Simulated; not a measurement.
# Y2Ru4Ge4, a composed functional: a self-consistent calculation at fixed positions

Program: an electronic-structure code (development build), plane waves with its own PAW datasets. The cell is disordered. It was generated, and needn't be a real material.

## Input

Lengths are in Å, energies in eV and positions fractional. Keys for the starting density, mixing and convergence are left out.

```yaml
crystal:
  lattice:
    - [5.976375, 0.559201, 0.58487]
    - [0.408654, 5.364284, 0.049631]
    - [0.221013, 0.470494, 6.021461]
  atoms:
    - { symbol: "Y", position: [0.198347, 0.56006, 0.83264] }
    - { symbol: "Y", position: [0.541819, 0.8568, 0.501044] }
    - { symbol: Ru, position: [0.858053, 0.275067, 0.089604] }
    - { symbol: Ru, position: [0.065151, 0.383064, 0.428208] }
    - { symbol: Ru, position: [0.595961, 0.71538, 0.985392] }
    - { symbol: Ru, position: [0.678643, 0.305652, 0.691854] }
    - { symbol: Ge, position: [0.48702, 0.39761, 0.337997] }
    - { symbol: Ge, position: [0.981103, 0.938139, 0.539371] }
    - { symbol: Ge, position: [0.183402, 0.067133, 0.807533] }
    - { symbol: Ge, position: [0.9203, 0.802474, 0.180246] }
kpoints:
  mp_grid: { grid: [3, 4, 3], shift: [0.0, 0.0, 0.5] }
magnetization:
  spin_polarized: false
scf:
  occupations: { method: fermi_dirac, width: 0.056 }
  lower_state_search: "off"
hamiltonian:
  pseudopotentials: { kind: paw }
  xc: { exchange: r2scan, correlation: pbesol }
basis:
  ecutwfc: 500
```

## Result

- Free energy: -48557.0900 eV per cell, -4855.7090 eV per atom (its zero depends on the PAW datasets)
- Energy extrapolated to zero smearing: -48557.0320 eV per cell
- Valence electrons: 142
- k-points at the start of the run: 19
- Spin: not polarised

Electrons near each atom are the smooth valence density's integral over a sphere (radii in Å: Y 1.40, Ru 1.40, Ge 1.40). The spheres may overlap, only waves up to 11 Å⁻¹ are summed, and the values aren't ionic charges.

| Atom | Electrons |
|---|---|
| Y 1 | 9.09 |
| Y 2 | 8.99 |
| Ru 3 | 15.17 |
| Ru 4 | 15.12 |
| Ru 5 | 15.01 |
| Ru 6 | 15.08 |
| Ge 7 | 13.16 |
| Ge 8 | 13.32 |
| Ge 9 | 13.25 |
| Ge 10 | 13.25 |

Long-wave Fourier components of the smooth valence density, as its integral over the cell times exp(-iG·r), in electrons:

| h k l | d, Å | Re | Im |
|---|---|---|---|
| 0 0 1 | 5.971 | -5.20 | 1.30 |
| 1 0 0 | 5.896 | 14.3 | 14.8 |
| 0 1 0 | 5.291 | -5.69 | -8.48 |
| 1 0 1 | 4.491 | 9.00 | 2.67 |
| 1 1 0 | 4.290 | 15.3 | -7.47 |
| 0 1 1 | 4.100 | 2.00 | 22.8 |
| 1 0 -1 | 3.951 | -13.9 | 12.8 |
| 0 1 -1 | 3.833 | -6.67 | -0.62 |
| 1 1 1 | 3.756 | 11.9 | -7.78 |
| 1 -1 0 | 3.660 | 14.6 | 3.38 |
| 1 1 -1 | 3.263 | -13.9 | -22.4 |
| 1 -1 1 | 3.167 | 4.10 | -4.56 |
| 1 -1 -1 | 3.077 | -6.74 | 9.55 |
| 0 0 2 | 2.985 | 5.69 | 1.46 |

This state isn't known to be the ground state.
